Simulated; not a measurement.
# Au2Na4, PBE: a self-consistent calculation at fixed positions

Program: an electronic-structure code (development build), plane waves with its own PAW datasets. The cell is strained, with displaced atoms. It was generated, and needn't be a real material.

## Input

Lengths are in Å, energies in eV and positions fractional. Keys for the starting density, mixing and convergence are left out.

```yaml
crystal:
  lattice:
    - [0.033218, 0.018744, 5.652884]
    - [3.79156, -3.700645, 2.836163]
    - [3.814716, 3.75702, -2.791545]
  atoms:
    - { symbol: Au, position: [0.218436, 0.006276, 0.040126] }
    - { symbol: Au, position: [0.74929, 0.987691, 0.022648] }
    - { symbol: Na, position: [0.626471, 0.51676, 0.821368] }
    - { symbol: Na, position: [0.182784, 0.177621, 0.506523] }
    - { symbol: Na, position: [0.348292, 0.542375, 0.18583] }
    - { symbol: Na, position: [0.841584, 0.821779, 0.551464] }
kpoints:
  mp_grid: { grid: [4, 4, 4], shift: [0.5, 0.5, 0.0] }
magnetization:
  spin_polarized: false
scf:
  occupations: { method: fermi_dirac }
  lower_state_search: "off"
hamiltonian:
  pseudopotentials: { kind: paw }
  xc: pbe
basis:
  ecutwfc: 420
```

## Result

- Free energy: -32245.5571 eV per cell, -5374.2595 eV per atom (its zero depends on the PAW datasets)
- Energy extrapolated to zero smearing: -32245.5097 eV per cell
- Valence electrons: 74
- k-points at the start of the run: 32
- Spin: not polarised

Electrons near each atom are the smooth valence density's integral over a sphere (radii in Å: Au 1.40, Na 1.40). The spheres may overlap, only waves up to 11 Å⁻¹ are summed, and the values aren't ionic charges.

| Atom | Electrons |
|---|---|
| Au 1 | 17.80 |
| Au 2 | 17.78 |
| Na 3 | 8.26 |
| Na 4 | 8.27 |
| Na 5 | 8.31 |
| Na 6 | 8.27 |

Long-wave Fourier components of the smooth valence density, as its integral over the cell times exp(-iG·r), in electrons:

| h k l | d, Å | Re | Im |
|---|---|---|---|
| 0 0 1 | 5.372 | 23.1 | -3.70 |
| 0 1 0 | 5.292 | 23.9 | 3.55 |
| 1 1 0 | 4.562 | 2.96 | -0.34 |
| 1 0 0 | 4.523 | 0.45 | -1.03 |
| 1 0 -1 | 4.512 | 5.68 | 1.47 |
| 1 1 -1 | 4.495 | 7.66 | 2.47 |
| 0 1 1 | 3.803 | 14.5 | -2.42 |
| 0 1 -1 | 3.738 | 15.7 | 6.27 |
| 1 1 1 | 2.937 | 17.7 | -3.11 |
| 1 0 1 | 2.912 | -19.3 | 1.19 |
| 1 2 0 | 2.904 | -22.8 | 3.73 |
| 1 0 -2 | 2.903 | 19.8 | 4.66 |
| 1 -1 -1 | 2.885 | -14.7 | -1.93 |
| 1 1 -2 | 2.883 | -19.9 | -0.46 |

This state isn't known to be the ground state.
